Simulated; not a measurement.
# Fe3Sn3, r2SCAN: a self-consistent calculation at fixed positions

Program: an electronic-structure code (development build), plane waves with its own PAW datasets. The cell matches entry 1523159 of the Crystallography Open Database, at 1.018 times its volume per atom.

## Input

Lengths are in Å, energies in eV and positions fractional. Keys for the starting density, mixing and convergence are left out.

```yaml
crystal:
  lattice:
    - [5.327833, 0.0, 0.0]
    - [-2.663916, 4.614042, 0.0]
    - [0.0, 0.0, 4.507083]
  atoms:
    - { symbol: Fe, position: [0.5, 0.0, 0.0] }
    - { symbol: Fe, position: [0.5, 0.5, 0.0] }
    - { symbol: Fe, position: [0.0, 0.5, 0.0] }
    - { symbol: Sn, position: [0.3333, 0.6667, 0.5] }
    - { symbol: Sn, position: [0.6666, 0.3333, 0.5] }
    - { symbol: Sn, position: [0.0, 0.0, 0.0] }
kpoints:
  mp_grid: { grid: [4, 4, 4], shift: [0.0, 0.0, 0.5] }
magnetization:
  spin_polarized: false
scf:
  occupations: { method: fermi_dirac }
  lower_state_search: "off"
hamiltonian:
  pseudopotentials: { kind: paw }
  xc: r2scan
basis:
  ecutwfc: 500
```

## Result

- Free energy: -31570.4821 eV per cell, -5261.7470 eV per atom (its zero depends on the PAW datasets)
- Energy extrapolated to zero smearing: -31570.2488 eV per cell
- Valence electrons: 90
- k-points at the start of the run: 14
- Spin: not polarised

Electrons near each atom are the smooth valence density's integral over a sphere (radii in Å: Fe 1.40, Sn 1.40). The spheres may overlap, only waves up to 11 Å⁻¹ are summed, and the values aren't ionic charges.

| Atom | Electrons |
|---|---|
| Fe 1 | 15.79 |
| Fe 2 | 15.79 |
| Fe 3 | 15.79 |
| Sn 4 | 12.35 |
| Sn 5 | 12.35 |
| Sn 6 | 12.33 |

Long-wave Fourier components of the smooth valence density, as its integral over the cell times exp(-iG·r), in electrons:

| h k l | d, Å | Re | Im |
|---|---|---|---|
| 0 1 0 | 4.614 | -13.8 | 0.00 |
| 1 0 0 | 4.614 | -13.8 | 0.00 |
| 1 -1 0 | 4.614 | -13.8 | 0.00 |
| 0 0 1 | 4.507 | 30.5 | 0.00 |
| 0 1 1 | 3.224 | 5.40 | 0.00 |
| 0 1 -1 | 3.224 | 5.40 | 0.00 |
| 1 0 1 | 3.224 | 5.40 | 0.00 |
| 1 0 -1 | 3.224 | 5.40 | 0.00 |
| 1 -1 1 | 3.224 | 5.40 | 0.00 |
| 1 -1 -1 | 3.224 | 5.40 | 0.00 |
| 1 1 0 | 2.664 | 11.1 | 0.00 |
| 1 -2 0 | 2.664 | 11.1 | 0.00 |
| 2 -1 0 | 2.664 | 11.1 | 0.01 |
| 0 2 0 | 2.307 | 28.4 | 0.00 |

This state isn't known to be the ground state.
